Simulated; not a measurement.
# Ce4N2Cl5, PBE: a self-consistent calculation at fixed positions

Program: an electronic-structure code (development build), plane waves with its own PAW datasets. The cell is a crystal's, with a point defect. It was generated, and needn't be a real material.

## Input

Lengths are in Å, energies in eV and positions fractional. Keys for the starting density, mixing and convergence are left out.

```yaml
crystal:
  lattice:
    - [0.058399, -0.002058, 6.138254]
    - [6.801806, -3.495049, 3.134973]
    - [6.697422, 3.40427, -3.005591]
  atoms:
    - { symbol: Ce, position: [0.173072, 0.914316, 0.278245] }
    - { symbol: Ce, position: [0.815854, 0.085832, 0.721095] }
    - { symbol: Ce, position: [0.331475, 0.271156, 0.924626] }
    - { symbol: Ce, position: [0.687041, 0.736209, 0.089248] }
    - { symbol: "N", position: [0.26449, 0.011003, 0.002261] }
    - { symbol: "N", position: [0.763453, 0.999871, 0.000939] }
    - { symbol: Cl, position: [0.742966, 0.490363, 0.500933] }
    - { symbol: Cl, position: [0.248435, 0.507972, 0.488511] }
    - { symbol: Cl, position: [0.316945, 0.983666, 0.616471] }
    - { symbol: Cl, position: [0.682957, 0.01566, 0.376503] }
    - { symbol: Cl, position: [0.182482, 0.621962, 0.989073] }
kpoints:
  mp_grid: { grid: [4, 3, 3], shift: [0.5, 0.5, 0.0] }
magnetization:
  spin_polarized: false
scf:
  occupations: { method: fermi_dirac }
  lower_state_search: "off"
hamiltonian:
  pseudopotentials: { kind: paw }
  xc: pbe
basis:
  ecutwfc: 420
```

## Result

- Free energy: -32488.2286 eV per cell, -2953.4753 eV per atom (its zero depends on the PAW datasets)
- Energy extrapolated to zero smearing: -32487.5999 eV per cell
- Valence electrons: 93
- k-points at the start of the run: 18
- Spin: not polarised

Electrons near each atom are the smooth valence density's integral over a sphere (radii in Å: Ce 1.40, N 1.02, Cl 1.28). The spheres may overlap, only waves up to 11 Å⁻¹ are summed, and the values aren't ionic charges.

| Atom | Electrons |
|---|---|
| Ce 1 | 9.38 |
| Ce 2 | 9.36 |
| Ce 3 | 9.43 |
| Ce 4 | 9.41 |
| N 5 | 4.86 |
| N 6 | 4.91 |
| Cl 7 | 6.27 |
| Cl 8 | 6.29 |
| Cl 9 | 6.24 |
| Cl 10 | 6.26 |
| Cl 11 | 6.23 |

Long-wave Fourier components of the smooth valence density, as its integral over the cell times exp(-iG·r), in electrons:

| h k l | d, Å | Re | Im |
|---|---|---|---|
| 0 1 1 | 6.748 | 21.7 | 3.23 |
| 0 1 0 | 6.175 | 19.0 | 3.79 |
| 0 0 1 | 6.108 | 7.60 | -0.97 |
| 1 1 0 | 5.628 | -1.35 | 7.20 |
| 1 0 -1 | 5.547 | -1.39 | -4.66 |
| 1 1 -1 | 4.586 | -4.98 | 5.42 |
| 1 0 0 | 4.584 | -2.39 | -4.15 |
| 1 2 0 | 3.834 | 12.7 | -2.45 |
| 1 1 1 | 3.801 | -12.6 | 5.95 |
| 0 2 1 | 3.791 | -10.4 | -4.70 |
| 1 -1 -1 | 3.782 | 14.8 | 2.51 |
| 1 0 -2 | 3.753 | -13.0 | -5.33 |
| 0 1 2 | 3.745 | -5.31 | 0.40 |
| 1 2 1 | 3.662 | 2.81 | -2.33 |

This state isn't known to be the ground state.
